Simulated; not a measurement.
# Sc6Bi2, r2SCAN: a self-consistent calculation at fixed positions

Program: an electronic-structure code (development build), plane waves with its own PAW datasets. The cell is a known structure type with other elements put in, then strained and with its atoms displaced. It was generated, and needn't be a real material.

## Input

Lengths are in Å, energies in eV and positions fractional. Keys for the starting density, mixing and convergence are left out.

```yaml
crystal:
  lattice:
    - [5.597546, 0.007765, 0.006543]
    - [0.007765, 5.557156, 0.006923]
    - [0.006543, 0.006923, 5.563264]
  atoms:
    - { symbol: Sc, position: [0.22765, 0.014041, 0.53351] }
    - { symbol: Sc, position: [0.507735, 0.738284, 0.968647] }
    - { symbol: Sc, position: [0.750327, 0.022858, 0.469204] }
    - { symbol: Sc, position: [0.496435, 0.22933, 0.008698] }
    - { symbol: Sc, position: [0.975423, 0.511231, 0.753756] }
    - { symbol: Sc, position: [0.003194, 0.52283, 0.240064] }
    - { symbol: Bi, position: [0.987169, 0.988976, 0.003085] }
    - { symbol: Bi, position: [0.505227, 0.506911, 0.502045] }
kpoints:
  mp_grid: { grid: [3, 3, 3], shift: [0.0, 0.0, 0.0] }
magnetization:
  spin_polarized: false
scf:
  occupations: { method: fermi_dirac }
  lower_state_search: "off"
hamiltonian:
  pseudopotentials: { kind: paw }
  xc: r2scan
basis:
  ecutwfc: 500
```

## Result

- Free energy: -37667.9356 eV per cell, -4708.4919 eV per atom (its zero depends on the PAW datasets)
- Energy extrapolated to zero smearing: -37667.8077 eV per cell
- Valence electrons: 96
- k-points at the start of the run: 14
- Spin: not polarised

Electrons near each atom are the smooth valence density's integral over a sphere (radii in Å: Sc 1.40, Bi 1.40). The spheres may overlap, only waves up to 11 Å⁻¹ are summed, and the values aren't ionic charges.

| Atom | Electrons |
|---|---|
| Sc 1 | 9.62 |
| Sc 2 | 9.67 |
| Sc 3 | 9.66 |
| Sc 4 | 9.63 |
| Sc 5 | 9.66 |
| Sc 6 | 9.64 |
| Bi 7 | 13.16 |
| Bi 8 | 13.10 |

Long-wave Fourier components of the smooth valence density, as its integral over the cell times exp(-iG·r), in electrons:

| h k l | d, Å | Re | Im |
|---|---|---|---|
| 1 0 0 | 5.598 | 1.16 | 2.97 |
| 0 0 1 | 5.563 | 0.94 | 1.39 |
| 0 1 0 | 5.557 | 0.46 | 1.28 |
| 1 0 1 | 3.950 | 6.07 | -0.70 |
| 1 1 0 | 3.949 | 5.21 | 1.19 |
| 1 0 -1 | 3.941 | 2.69 | 1.88 |
| 1 -1 0 | 3.938 | 5.69 | -2.35 |
| 0 1 1 | 3.937 | 3.39 | 1.58 |
| 0 1 -1 | 3.927 | 6.25 | 2.44 |
| 1 1 1 | 3.225 | 3.24 | 1.86 |
| 1 1 -1 | 3.215 | -8.78 | 2.23 |
| 1 -1 -1 | 3.215 | -2.67 | -1.10 |
| 1 -1 1 | 3.214 | 0.60 | 0.39 |
| 2 0 0 | 2.799 | 26.7 | 0.37 |

This state isn't known to be the ground state.
